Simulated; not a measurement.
# Pb4O2F2Br2, a composed functional: a self-consistent calculation at fixed positions

Program: an electronic-structure code (development build), plane waves with its own PAW datasets. The cell is a known structure type with other elements put in, at an estimated volume. It was generated, and needn't be a real material.

## Input

Lengths are in Å, energies in eV and positions fractional. Keys for the starting density, mixing and convergence are left out.

```yaml
crystal:
  lattice:
    - [-5.891412, 0.0, 0.0]
    - [0.0, -5.891412, 0.0]
    - [0.0, 2.945706, 6.457797]
  atoms:
    - { symbol: Pb, position: [0.7806, 0.89638, 0.29276] }
    - { symbol: Pb, position: [0.2194, 0.39638, 0.29276] }
    - { symbol: Pb, position: [0.7806, 0.60362, 0.70724] }
    - { symbol: Pb, position: [0.2194, 0.10362, 0.70724] }
    - { symbol: O, position: [0.0, 0.25, 0.5] }
    - { symbol: O, position: [0.0, 0.75, 0.5] }
    - { symbol: F, position: [0.5, 0.25, 0.5] }
    - { symbol: F, position: [0.5, 0.75, 0.5] }
    - { symbol: Br, position: [0.7803, 0.25, 0.0] }
    - { symbol: Br, position: [0.2197, 0.75, 0.0] }
kpoints:
  mp_grid: { grid: [2, 2, 2], shift: [0, 0, 0] }
magnetization:
  spin_polarized: false
scf:
  occupations: { method: cold, width: 0.0221 }
hamiltonian:
  pseudopotentials: { kind: paw }
  xc:
    exchange: pbe
    correlation: pbe
    exx: { coeff: 0.39, omega: 0.289 }
basis:
  ecutwfc: 420
```

## Result

The hybrid ran on the mesh above. Its free energy and density were then corrected to a 3×4×3 mesh, by adding the change that a PBE run showed between the two meshes.

- Free energy: -55974.5109 eV per cell, -5597.4511 eV per atom (its zero depends on the PAW datasets)
- Valence electrons: 96
- k-points at the start of the run: 6
- Spin: not polarised

Electrons near each atom are the smooth valence density's integral over a sphere (radii in Å: Pb 1.40, O 0.95, F 0.96, Br 1.40). The spheres may overlap, only waves up to 11 Å⁻¹ are summed, and the values aren't ionic charges.

| Atom | Electrons |
|---|---|
| Pb 1 | 11.77 |
| Pb 2 | 11.77 |
| Pb 3 | 11.77 |
| Pb 4 | 11.77 |
| O 5 | 5.65 |
| O 6 | 5.65 |
| F 7 | 6.73 |
| F 8 | 6.73 |
| Br 9 | 6.10 |
| Br 10 | 6.10 |

Long-wave Fourier components of the smooth valence density, as its integral over the cell times exp(-iG·r), in electrons:

| h k l | d, Å | Re | Im |
|---|---|---|---|
| 0 0 1 | 6.458 | -25.7 | 0.00 |
| 1 0 0 | 5.891 | 8.89 | 0.00 |
| 1 0 1 | 4.352 | 1.67 | 0.00 |
| 1 0 -1 | 4.352 | 1.67 | 0.00 |
| 1 1 0 | 3.965 | -13.9 | 0.00 |
| 1 1 -1 | 3.965 | -13.9 | 0.00 |
| 1 -1 0 | 3.965 | 13.9 | 0.00 |
| 1 -1 1 | 3.965 | 13.9 | 0.00 |
| 0 0 2 | 3.229 | 0.02 | 0.00 |
| 1 1 1 | 2.994 | 32.7 | 0.00 |
| 1 1 -2 | 2.994 | 32.7 | 0.00 |
| 1 -1 2 | 2.994 | -32.7 | 0.00 |
| 1 -1 -1 | 2.994 | -32.7 | 0.00 |
| 0 2 -1 | 2.946 | -14.9 | 0.00 |

This state isn't known to be the ground state.
